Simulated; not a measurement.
# Sr2Se6Y2Zn2, r2SCAN: a self-consistent calculation at fixed positions

Program: an electronic-structure code (development build), plane waves with its own PAW datasets. The cell is a known structure type with other elements put in, then strained and with its atoms displaced. It was generated, and needn't be a real material.

## Input

Lengths are in Å, energies in eV and positions fractional. Keys for the starting density, mixing and convergence are left out.

```yaml
crystal:
  lattice:
    - [4.060093, 0.027993, -0.026841]
    - [1.976593, -7.742954, -0.080023]
    - [0.070838, -0.092049, -10.534713]
  atoms:
    - { symbol: Sr, position: [0.743662, 0.522754, 0.748029] }
    - { symbol: Sr, position: [0.262635, 0.479917, 0.251613] }
    - { symbol: Se, position: [0.400266, 0.231108, 0.943122] }
    - { symbol: Se, position: [0.614126, 0.769765, 0.437207] }
    - { symbol: Se, position: [0.622388, 0.767748, 0.06122] }
    - { symbol: Se, position: [0.381124, 0.245637, 0.561247] }
    - { symbol: "Y", position: [0.008157, 0.01204, 0.993965] }
    - { symbol: "Y", position: [0.984445, 0.002945, 0.501592] }
    - { symbol: Se, position: [0.067977, 0.898082, 0.749918] }
    - { symbol: Se, position: [0.936427, 0.110296, 0.256944] }
    - { symbol: Zn, position: [0.463098, 0.082698, 0.748617] }
    - { symbol: Zn, position: [0.536507, 0.915552, 0.243477] }
kpoints:
  mp_grid: { grid: [5, 3, 2], shift: [0.5, 0.5, 0.0] }
magnetization:
  spin_polarized: false
scf:
  occupations: { method: fermi_dirac }
  lower_state_search: "off"
hamiltonian:
  pseudopotentials: { kind: paw }
  xc: r2scan
total_charge: -2
basis:
  ecutwfc: 500
```

## Result

- Free energy: -54347.0314 eV per cell, -4528.9193 eV per atom (its zero depends on the PAW datasets)
- Energy extrapolated to zero smearing: -54346.8822 eV per cell
- Valence electrons: 164
- k-points at the start of the run: 16
- Spin: not polarised

Electrons near each atom are the smooth valence density's integral over a sphere (radii in Å: Sr 1.40, Se 1.40, Y 1.40, Zn 1.40). The spheres may overlap, only waves up to 11 Å⁻¹ are summed, and the values aren't ionic charges.

| Atom | Electrons |
|---|---|
| Sr 1 | 8.00 |
| Sr 2 | 8.00 |
| Se 3 | 15.28 |
| Se 4 | 15.25 |
| Se 5 | 15.26 |
| Se 6 | 15.23 |
| Y 7 | 9.07 |
| Y 8 | 9.04 |
| Se 9 | 15.30 |
| Se 10 | 15.28 |
| Zn 11 | 11.60 |
| Zn 12 | 11.63 |

Long-wave Fourier components of the smooth valence density, as its integral over the cell times exp(-iG·r), in electrons:

| h k l | d, Å | Re | Im |
|---|---|---|---|
| 0 0 1 | 10.533 | -0.30 | -0.01 |
| 0 1 0 | 7.755 | 50.9 | -1.37 |
| 0 1 1 | 6.298 | 13.3 | 0.64 |
| 0 1 -1 | 6.194 | -11.2 | -0.28 |
| 0 0 2 | 5.266 | -6.23 | 0.23 |
| 0 1 2 | 4.393 | -6.11 | 0.30 |
| 0 1 -2 | 4.322 | -7.00 | -2.46 |
| 1 0 0 | 3.941 | -20.7 | 1.10 |
| 1 1 0 | 3.914 | -17.7 | 0.44 |
| 0 2 0 | 3.878 | -9.07 | 0.56 |
| 1 0 1 | 3.701 | 13.8 | 0.77 |
| 1 1 1 | 3.690 | -14.2 | 0.47 |
| 1 0 -1 | 3.680 | -16.6 | -0.03 |
| 0 2 1 | 3.660 | -1.27 | -0.18 |

This state isn't known to be the ground state.
